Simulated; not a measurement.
# Ba2Nb6, revPBE: a self-consistent calculation at fixed positions

Program: an electronic-structure code (development build), plane waves with its own PAW datasets. The cell is a known structure type with other elements put in, at an estimated volume. It was generated, and needn't be a real material.

## Input

Lengths are in Å, energies in eV and positions fractional. Keys for the starting density, mixing and convergence are left out.

```yaml
crystal:
  lattice:
    - [5.3764713, 0.0, 0.0]
    - [0.0, 5.3764713, 0.0]
    - [0.0, 0.0, 5.3764713]
  atoms:
    - { symbol: Ba, position: [0.0, 0.0, 0.0] }
    - { symbol: Ba, position: [0.5, 0.5, 0.5] }
    - { symbol: Nb, position: [0.25, 0.0, 0.5] }
    - { symbol: Nb, position: [0.5, 0.75, 0.0] }
    - { symbol: Nb, position: [0.75, 0.0, 0.5] }
    - { symbol: Nb, position: [0.5, 0.25, 0.0] }
    - { symbol: Nb, position: [0.0, 0.5, 0.75] }
    - { symbol: Nb, position: [0.0, 0.5, 0.25] }
kpoints:
  mp_grid: { grid: [4, 4, 4], shift: [0.5, 0.5, 0.5] }
magnetization:
  spin_polarized: false
scf:
  occupations: { method: fermi_dirac }
  lower_state_search: "off"
hamiltonian:
  pseudopotentials: { kind: paw }
  xc: revpbe
basis:
  ecutwfc: 420
```

## Result

- Free energy: -39247.0219 eV per cell, -4905.8777 eV per atom (its zero depends on the PAW datasets)
- Energy extrapolated to zero smearing: -39246.8649 eV per cell
- Valence electrons: 98
- k-points at the start of the run: 4
- Spin: not polarised

Electrons near each atom are the smooth valence density's integral over a sphere (radii in Å: Ba 1.40, Nb 1.40). The spheres may overlap, only waves up to 11 Å⁻¹ are summed, and the values aren't ionic charges.

| Atom | Electrons |
|---|---|
| Ba 1 | 7.89 |
| Ba 2 | 7.89 |
| Nb 3 | 11.49 |
| Nb 4 | 11.49 |
| Nb 5 | 11.49 |
| Nb 6 | 11.49 |
| Nb 7 | 11.49 |
| Nb 8 | 11.49 |

Long-wave Fourier components of the smooth valence density, as its integral over the cell times exp(-iG·r), in electrons:

| h k l | d, Å | Re | Im |
|---|---|---|---|
| 0 1 1 | 3.802 | -7.13 | 0.00 |
| 0 1 -1 | 3.802 | -7.13 | 0.00 |
| 1 0 1 | 3.802 | -7.13 | 0.00 |
| 1 0 -1 | 3.802 | -7.13 | 0.00 |
| 1 1 0 | 3.802 | -7.13 | 0.00 |
| 1 -1 0 | 3.802 | -7.13 | 0.00 |
| 0 0 2 | 2.688 | 17.4 | 0.00 |
| 0 2 0 | 2.688 | 17.4 | 0.00 |
| 2 0 0 | 2.688 | 17.4 | 0.00 |
| 0 1 2 | 2.404 | 20.2 | 0.00 |
| 0 1 -2 | 2.404 | 20.2 | 0.00 |
| 0 2 1 | 2.404 | -20.2 | 0.00 |
| 0 2 -1 | 2.404 | -20.2 | 0.00 |
| 1 0 2 | 2.404 | -20.2 | 0.00 |

This state isn't known to be the ground state.
